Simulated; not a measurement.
# Al2N6Ti8, LDA: a self-consistent calculation at fixed positions

Program: an electronic-structure code (development build), plane waves with its own PAW datasets. The cell is strained, with displaced atoms. It was generated, and needn't be a real material.

## Input

Lengths are in Å, energies in eV and positions fractional. Keys for the starting density, mixing and convergence are left out.

```yaml
crystal:
  lattice:
    - [1.492098, 2.599705, 0.006938]
    - [-1.552813, 2.634759, -0.019177]
    - [0.204277, -0.055272, 23.73356]
  atoms:
    - { symbol: Al, position: [0.34444, 0.383615, 0.238249] }
    - { symbol: Al, position: [0.639202, 0.676419, 0.751143] }
    - { symbol: "N", position: [0.018667, 0.912712, 0.997534] }
    - { symbol: "N", position: [0.002327, 0.947341, 0.507448] }
    - { symbol: Ti, position: [0.096353, 0.999422, 0.151853] }
    - { symbol: Ti, position: [0.982346, 0.966659, 0.667621] }
    - { symbol: Ti, position: [0.017457, 0.014603, 0.342589] }
    - { symbol: Ti, position: [0.941547, 0.051941, 0.847739] }
    - { symbol: Ti, position: [0.399847, 0.309574, 0.05556] }
    - { symbol: Ti, position: [0.708197, 0.632979, 0.547556] }
    - { symbol: Ti, position: [0.344701, 0.320552, 0.44992] }
    - { symbol: Ti, position: [0.724285, 0.73578, 0.94454] }
    - { symbol: "N", position: [0.612729, 0.685256, 0.099895] }
    - { symbol: "N", position: [0.332778, 0.345897, 0.605108] }
    - { symbol: "N", position: [0.684903, 0.655568, 0.400721] }
    - { symbol: "N", position: [0.318668, 0.322903, 0.899972] }
kpoints:
  mp_grid: { grid: [7, 7, 1], shift: [0.0, 0.0, 0.5] }
magnetization:
  spin_polarized: false
scf:
  occupations: { method: fermi_dirac }
  lower_state_search: "off"
hamiltonian:
  pseudopotentials: { kind: paw }
  xc: lda
basis:
  ecutwfc: 420
```

## Result

- Free energy: -22892.8602 eV per cell, -1430.8038 eV per atom (its zero depends on the PAW datasets)
- Energy extrapolated to zero smearing: -22892.7383 eV per cell
- Valence electrons: 132
- k-points at the start of the run: 25
- Spin: not polarised

Electrons near each atom are the smooth valence density's integral over a sphere (radii in Å: Al 1.40, N 1.02, Ti 1.40). The spheres may overlap, only waves up to 11 Å⁻¹ are summed, and the values aren't ionic charges.

| Atom | Electrons |
|---|---|
| Al 1 | 2.14 |
| Al 2 | 2.26 |
| N 3 | 5.03 |
| N 4 | 5.09 |
| Ti 5 | 11.59 |
| Ti 6 | 11.03 |
| Ti 7 | 10.96 |
| Ti 8 | 11.28 |
| Ti 9 | 11.79 |
| Ti 10 | 11.82 |
| Ti 11 | 11.52 |
| Ti 12 | 12.29 |
| N 13 | 5.14 |
| N 14 | 4.79 |
| N 15 | 4.92 |
| N 16 | 5.10 |

Long-wave Fourier components of the smooth valence density, as its integral over the cell times exp(-iG·r), in electrons:

| h k l | d, Å | Re | Im |
|---|---|---|---|
| 0 0 1 | 23.731 | 1.32 | 0.70 |
| 0 0 2 | 11.865 | 28.4 | 0.16 |
| 0 0 3 | 7.910 | -1.81 | -1.87 |
| 0 0 4 | 5.933 | -19.6 | 2.22 |
| 0 0 5 | 4.746 | -9.29 | 1.82 |
| 0 0 6 | 3.955 | 11.7 | -3.97 |
| 0 0 7 | 3.390 | 0.18 | 4.18 |
| 0 0 8 | 2.966 | -14.0 | -0.40 |
| 0 1 0 | 2.658 | 14.7 | 0.89 |
| 0 1 -1 | 2.647 | 6.98 | 0.33 |
| 0 0 9 | 2.637 | 2.33 | -0.18 |
| 0 1 1 | 2.636 | 3.29 | 0.62 |
| 1 1 0 | 2.617 | 9.25 | 4.08 |
| 1 0 0 | 2.605 | 12.0 | 1.07 |

This state isn't known to be the ground state.
